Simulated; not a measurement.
# YZn3B, PBEsol: a self-consistent calculation at fixed positions

Program: an electronic-structure code (development build), plane waves with its own PAW datasets. The cell is a known structure type with other elements put in, then strained and with its atoms displaced. It was generated, and needn't be a real material.

## Input

Lengths are in Å, energies in eV and positions fractional. Keys for the starting density, mixing and convergence are left out.

```yaml
crystal:
  lattice:
    - [4.315743, -0.183932, 0.088952]
    - [-0.183932, 4.452044, 0.048653]
    - [0.088952, 0.048653, 4.164891]
  atoms:
    - { symbol: "Y", position: [0.998056, 0.001258, 0.025005] }
    - { symbol: Zn, position: [0.003533, 0.503664, 0.494213] }
    - { symbol: Zn, position: [0.511618, 0.991822, 0.503965] }
    - { symbol: Zn, position: [0.509273, 0.483054, 0.011081] }
    - { symbol: B, position: [0.495894, 0.50487, 0.487332] }
kpoints:
  mp_grid: { grid: [4, 4, 4], shift: [0.0, 0.0, 0.5] }
magnetization:
  spin_polarized: false
scf:
  occupations: { method: fermi_dirac }
  lower_state_search: "off"
hamiltonian:
  pseudopotentials: { kind: paw }
  xc: pbesol
basis:
  ecutwfc: 420
```

## Result

- Free energy: -13789.7453 eV per cell, -2757.9491 eV per atom (its zero depends on the PAW datasets)
- Energy extrapolated to zero smearing: -13789.7113 eV per cell
- Valence electrons: 50
- k-points at the start of the run: 32
- Spin: not polarised

Electrons near each atom are the smooth valence density's integral over a sphere (radii in Å: Y 1.40, Zn 1.40, B 1.15). The spheres may overlap, only waves up to 11 Å⁻¹ are summed, and the values aren't ionic charges.

| Atom | Electrons |
|---|---|
| Y 1 | 8.95 |
| Zn 2 | 11.51 |
| Zn 3 | 11.48 |
| Zn 4 | 11.60 |
| B 5 | 2.79 |

Long-wave Fourier components of the smooth valence density, as its integral over the cell times exp(-iG·r), in electrons:

| h k l | d, Å | Re | Im |
|---|---|---|---|
| 0 1 0 | 4.439 | -4.54 | -0.32 |
| 1 0 0 | 4.301 | -4.57 | 1.12 |
| 0 0 1 | 4.161 | -4.79 | -2.08 |
| 1 -1 0 | 3.228 | -1.65 | -0.14 |
| 0 1 1 | 3.075 | -1.86 | -1.24 |
| 1 0 1 | 3.058 | -1.85 | -0.48 |
| 0 1 -1 | 2.998 | -1.82 | -2.02 |
| 1 1 0 | 2.966 | -1.89 | 0.99 |
| 1 0 -1 | 2.928 | -2.07 | 0.77 |
| 1 -1 1 | 2.568 | 25.8 | -3.37 |
| 1 -1 -1 | 2.533 | 25.8 | -1.00 |
| 1 1 1 | 2.471 | 25.4 | -1.25 |
| 1 1 -1 | 2.364 | 24.4 | 0.95 |
| 0 2 0 | 2.220 | 24.6 | 1.75 |

This state isn't known to be the ground state.
